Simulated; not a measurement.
# Zr4H4Hf, r2SCAN: a self-consistent calculation at fixed positions

Program: an electronic-structure code (development build), plane waves with its own PAW datasets. The cell is a crystal's, with a point defect. It was generated, and needn't be a real material.

## Input

Lengths are in Å, energies in eV and positions fractional. Keys for the starting density, mixing and convergence are left out.

```yaml
crystal:
  lattice:
    - [4.877128, -0.017822, 0.10238]
    - [-0.017822, 4.983221, -0.004923]
    - [0.110461, -0.005311, 5.338321]
  atoms:
    - { symbol: Zr, position: [0.25427, 0.182036, 0.248704] }
    - { symbol: Zr, position: [0.239146, 0.773624, 0.744136] }
    - { symbol: Zr, position: [0.777996, 0.716565, 0.201903] }
    - { symbol: Zr, position: [0.753142, 0.217435, 0.703106] }
    - { symbol: H, position: [0.990279, 0.002189, 0.992933] }
    - { symbol: H, position: [0.44755, 0.466633, 0.50408] }
    - { symbol: H, position: [0.023738, 0.959508, 0.51162] }
    - { symbol: H, position: [0.479624, 0.500995, 0.019394] }
    - { symbol: Hf, position: [0.233642, 0.281926, 0.714853] }
kpoints:
  mp_grid: { grid: [4, 4, 4], shift: [0.5, 0.0, 0.5] }
magnetization:
  spin_polarized: false
scf:
  occupations: { method: fermi_dirac }
  lower_state_search: "off"
hamiltonian:
  pseudopotentials: { kind: paw }
  xc: r2scan
basis:
  ecutwfc: 500
```

## Result

- Free energy: -32573.8199 eV per cell, -3619.3133 eV per atom (its zero depends on the PAW datasets)
- Energy extrapolated to zero smearing: -32573.7337 eV per cell
- Valence electrons: 78
- k-points at the start of the run: 32
- Spin: not polarised

Electrons near each atom are the smooth valence density's integral over a sphere (radii in Å: Zr 1.40, H 0.66, Hf 1.40). The spheres may overlap, only waves up to 11 Å⁻¹ are summed, and the values aren't ionic charges.

| Atom | Electrons |
|---|---|
| Zr 1 | 10.16 |
| Zr 2 | 10.40 |
| Zr 3 | 9.80 |
| Zr 4 | 10.36 |
| H 5 | 0.72 |
| H 6 | 0.75 |
| H 7 | 0.74 |
| H 8 | 0.67 |
| Hf 9 | 25.23 |

Long-wave Fourier components of the smooth valence density, as its integral over the cell times exp(-iG·r), in electrons:

| h k l | d, Å | Re | Im |
|---|---|---|---|
| 0 0 1 | 5.335 | -5.19 | 22.2 |
| 0 1 0 | 4.983 | 0.68 | -21.1 |
| 1 0 0 | 4.874 | 4.44 | -22.6 |
| 1 0 1 | 3.675 | 18.8 | 6.63 |
| 0 1 -1 | 3.645 | -18.5 | 10.9 |
| 0 1 1 | 3.638 | 18.4 | 5.33 |
| 1 0 -1 | 3.526 | -18.8 | 3.05 |
| 1 -1 0 | 3.497 | 20.1 | 0.09 |
| 1 1 0 | 3.472 | -15.9 | 0.23 |
| 1 -1 1 | 2.967 | -9.65 | -7.02 |
| 1 1 1 | 2.949 | -4.32 | 3.95 |
| 1 -1 -1 | 2.884 | 9.14 | 2.94 |
| 1 1 -1 | 2.873 | 4.82 | -5.66 |
| 0 0 2 | 2.667 | -30.7 | -13.4 |

This state isn't known to be the ground state.
